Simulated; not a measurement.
# Ge2Co3S2, PBE with on-site exact exchange: a self-consistent calculation at fixed positions

Program: an electronic-structure code (development build), plane waves with its own PAW datasets. The cell is a known structure type with other elements put in, at an estimated volume. It was generated, and needn't be a real material.

## Input

Lengths are in Å, energies in eV and positions fractional. Keys for the starting density, mixing and convergence are left out.

```yaml
crystal:
  lattice:
    - [0.0, -2.87669848, 4.13193008]
    - [2.43664189, -1.52909592, -4.13193008]
    - [2.7648211, 1.52909592, 4.13193008]
  atoms:
    - { symbol: Ge, position: [0.0, 0.0, 0.0], spin: 0.0 }
    - { symbol: Co, position: [0.0, 0.5, 0.5], spin: 3.0 }
    - { symbol: Co, position: [0.5, 0.0, 0.5], spin: -3.0 }
    - { symbol: Co, position: [0.0, 0.0, 0.5], spin: -3.0 }
    - { symbol: S, position: [0.721, 0.279, 0.837], spin: 0.0 }
    - { symbol: S, position: [0.279, 0.721, 0.163], spin: 0.0 }
    - { symbol: Ge, position: [0.5, 0.5, 0.5], spin: 0.0 }
kpoints:
  mp_grid: { grid: [4, 4, 4], shift: [0.0, 0.0, 0.5] }
magnetization:
  spin_polarized: true
scf:
  occupations: { method: fermi_dirac }
hamiltonian:
  pseudopotentials: { kind: paw }
  xc: pbe
  hubbard:
    projectors: all-electron-ortho-atomic
    sites: [{ species: Co, l: d, exx: { coeff: 0.15 } }]
basis:
  ecutwfc: 420
```

## Result

- Free energy: -25752.8913 eV per cell, -3678.9845 eV per atom (its zero depends on the PAW datasets)
- Energy extrapolated to zero smearing: -25752.8555 eV per cell
- Valence electrons: 91
- k-points at the start of the run: 20
- Spin: collinear
- Total spin moment of the cell: about -1.0 μB

Electrons near each atom are the smooth valence density's integral over a sphere (radii in Å: Ge 1.40, Co 1.39, S 1.32). The spheres may overlap, only waves up to 11 Å⁻¹ are summed, and the values aren't ionic charges. The spin moments are the program's own, from other spheres that don't overlap.

| Atom | Electrons | Spin moment, μB |
|---|---|---|
| Ge 1 | 12.82 | 0.04 |
| Co 2 | 17.64 | -0.44 |
| Co 3 | 17.64 | -0.44 |
| Co 4 | 17.64 | -0.44 |
| S 5 | 5.96 | 0.02 |
| S 6 | 5.96 | 0.02 |
| Ge 7 | 12.97 | 0.04 |

Long-wave Fourier components of the smooth valence density, as its integral over the cell times exp(-iG·r), in electrons:

| h k l | d, Å | Re | Im |
|---|---|---|---|
| 0 0 1 | 4.313 | -39.5 | 0.00 |
| 1 0 0 | 4.132 | 13.0 | 0.00 |
| 1 -1 1 | 4.132 | 13.0 | 0.00 |
| 0 1 0 | 4.132 | 13.0 | 0.00 |
| 0 1 -1 | 3.616 | 1.13 | 0.00 |
| 1 0 1 | 3.616 | 1.13 | 0.00 |
| 1 -1 0 | 3.616 | 1.13 | 0.00 |
| 1 0 -1 | 2.598 | 8.88 | 0.00 |
| 1 -1 2 | 2.598 | 8.88 | 0.00 |
| 0 1 1 | 2.598 | 8.88 | 0.00 |
| 2 -1 1 | 2.517 | 9.41 | 0.00 |
| 1 1 0 | 2.517 | 9.41 | 0.00 |
| 1 -2 1 | 2.517 | 9.41 | 0.00 |
| 0 1 -2 | 2.225 | 8.31 | 0.00 |

This state isn't known to be the ground state.
